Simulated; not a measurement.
# Cs2H6B6, a composed functional: a self-consistent calculation at fixed positions

Program: an electronic-structure code (development build), plane waves with its own PAW datasets. The cell is strained, with displaced atoms. It was generated, and needn't be a real material.

## Input

Lengths are in Å, energies in eV and positions fractional. Keys for the starting density, mixing and convergence are left out.

```yaml
crystal:
  lattice:
    - [0.016311, 4.773042, 4.6281]
    - [4.709919, -0.035062, 4.679473]
    - [4.695166, 4.809662, -0.020308]
  atoms:
    - { symbol: Cs, position: [0.252713, 0.245905, 0.253686] }
    - { symbol: Cs, position: [0.74777, 0.746656, 0.750088] }
    - { symbol: H, position: [0.760796, 0.251012, 0.238844] }
    - { symbol: H, position: [0.236482, 0.753244, 0.249687] }
    - { symbol: H, position: [0.247729, 0.757857, 0.75332] }
    - { symbol: H, position: [0.757337, 0.23964, 0.755944] }
    - { symbol: H, position: [0.254261, 0.238766, 0.747958] }
    - { symbol: H, position: [0.754857, 0.760243, 0.249951] }
    - { symbol: B, position: [0.871924, 0.12715, 0.12553] }
    - { symbol: B, position: [0.1315, 0.864458, 0.12152] }
    - { symbol: B, position: [0.132992, 0.873299, 0.870356] }
    - { symbol: B, position: [0.872688, 0.121189, 0.867948] }
    - { symbol: B, position: [0.122044, 0.127025, 0.877056] }
    - { symbol: B, position: [0.873821, 0.87176, 0.135727] }
kpoints:
  mp_grid: { grid: [4, 4, 4], shift: [0.5, 0.5, 0.0] }
magnetization:
  spin_polarized: false
scf:
  occupations: { method: fermi_dirac, width: 0.1274 }
  lower_state_search: "off"
hamiltonian:
  pseudopotentials: { kind: paw }
  xc: { exchange: { rpbe: 0.24, slater: 0.76 }, correlation: pbe }
basis:
  ecutwfc: 420
```

## Result

- Free energy: -11982.1557 eV per cell, -855.8683 eV per atom (its zero depends on the PAW datasets)
- Energy extrapolated to zero smearing: -11982.1557 eV per cell
- Valence electrons: 42
- k-points at the start of the run: 32
- Spin: not polarised

Electrons near each atom are the smooth valence density's integral over a sphere (radii in Å: Cs 1.40, H 0.66, B 1.15). The spheres may overlap, only waves up to 11 Å⁻¹ are summed, and the values aren't ionic charges.

| Atom | Electrons |
|---|---|
| Cs 1 | 6.67 |
| Cs 2 | 6.67 |
| H 3 | 0.82 |
| H 4 | 0.81 |
| H 5 | 0.84 |
| H 6 | 0.84 |
| H 7 | 0.80 |
| H 8 | 0.86 |
| B 9 | 3.80 |
| B 10 | 3.81 |
| B 11 | 3.85 |
| B 12 | 3.70 |
| B 13 | 3.83 |
| B 14 | 3.87 |

Long-wave Fourier components of the smooth valence density, as its integral over the cell times exp(-iG·r), in electrons:

| h k l | d, Å | Re | Im |
|---|---|---|---|
| 0 1 0 | 5.490 | 10.5 | 0.17 |
| 0 0 1 | 5.467 | 10.1 | 0.02 |
| 1 1 1 | 5.437 | 10.9 | 0.12 |
| 1 0 0 | 5.411 | 10.1 | -0.05 |
| 1 0 1 | 4.809 | -0.51 | -0.03 |
| 0 1 1 | 4.694 | -0.47 | 0.09 |
| 1 1 0 | 4.663 | -0.38 | -0.14 |
| 0 1 -1 | 3.373 | 8.95 | 0.08 |
| 1 1 2 | 3.360 | 9.01 | -0.28 |
| 1 -1 0 | 3.358 | 8.83 | -0.18 |
| 2 1 1 | 3.323 | 8.89 | -0.09 |
| 1 2 1 | 3.320 | 8.89 | 0.81 |
| 1 0 -1 | 3.297 | 8.58 | 0.09 |
| 1 -1 1 | 2.899 | 1.35 | -0.01 |

This state isn't known to be the ground state.
